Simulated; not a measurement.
# As2SrZr2, r2SCAN: a self-consistent calculation at fixed positions

Program: an electronic-structure code (development build), plane waves with its own PAW datasets. The cell is a known structure type with other elements put in, at an estimated volume. It was generated, and needn't be a real material.

## Input

Lengths are in Å, energies in eV and positions fractional. Keys for the starting density, mixing and convergence are left out.

```yaml
crystal:
  lattice:
    - [0.0, 4.021559, 0.0]
    - [4.021559, 0.0, 0.0]
    - [2.010779, 2.010779, -6.153176]
  atoms:
    - { symbol: As, position: [0.3525, 0.3525, 0.295] }
    - { symbol: As, position: [0.6475, 0.6475, 0.705] }
    - { symbol: Sr, position: [0.0, 0.0, 0.0] }
    - { symbol: Zr, position: [0.75, 0.25, 0.5] }
    - { symbol: Zr, position: [0.25, 0.75, 0.5] }
kpoints:
  mp_grid: { grid: [5, 5, 3], shift: [0.5, 0.5, 0.5] }
magnetization:
  spin_polarized: false
scf:
  occupations: { method: methfessel_paxton, width: 0.0754 }
  lower_state_search: "off"
hamiltonian:
  pseudopotentials: { kind: paw }
  xc: r2scan
basis:
  ecutwfc: 500
```

## Result

- Free energy: -21674.3996 eV per cell, -4334.8799 eV per atom (its zero depends on the PAW datasets)
- Energy extrapolated to zero smearing: -21674.3996 eV per cell
- Valence electrons: 64
- k-points at the start of the run: 24
- Spin: not polarised

Electrons near each atom are the smooth valence density's integral over a sphere (radii in Å: As 1.40, Sr 1.40, Zr 1.40). The spheres may overlap, only waves up to 11 Å⁻¹ are summed, and the values aren't ionic charges.

| Atom | Electrons |
|---|---|
| As 1 | 14.99 |
| As 2 | 14.99 |
| Sr 3 | 8.05 |
| Zr 4 | 10.97 |
| Zr 5 | 10.97 |

Long-wave Fourier components of the smooth valence density, as its integral over the cell times exp(-iG·r), in electrons:

| h k l | d, Å | Re | Im |
|---|---|---|---|
| 0 0 1 | 6.153 | -19.7 | 0.00 |
| 0 1 0 | 3.823 | -8.05 | 0.00 |
| 0 1 1 | 3.823 | -8.05 | 0.00 |
| 1 0 0 | 3.823 | -8.05 | 0.00 |
| 1 0 1 | 3.823 | -8.05 | 0.00 |
| 0 0 2 | 3.077 | -0.27 | 0.00 |
| 0 1 -1 | 2.872 | 22.8 | 0.00 |
| 1 0 -1 | 2.872 | 22.8 | 0.00 |
| 0 1 2 | 2.872 | 22.8 | 0.00 |
| 1 0 2 | 2.872 | 22.8 | 0.00 |
| 1 1 1 | 2.844 | 12.8 | 0.00 |
| 1 -1 0 | 2.844 | 12.8 | 0.00 |
| 1 -1 1 | 2.581 | 8.59 | 0.00 |
| 1 -1 -1 | 2.581 | 8.59 | 0.00 |

This state isn't known to be the ground state.
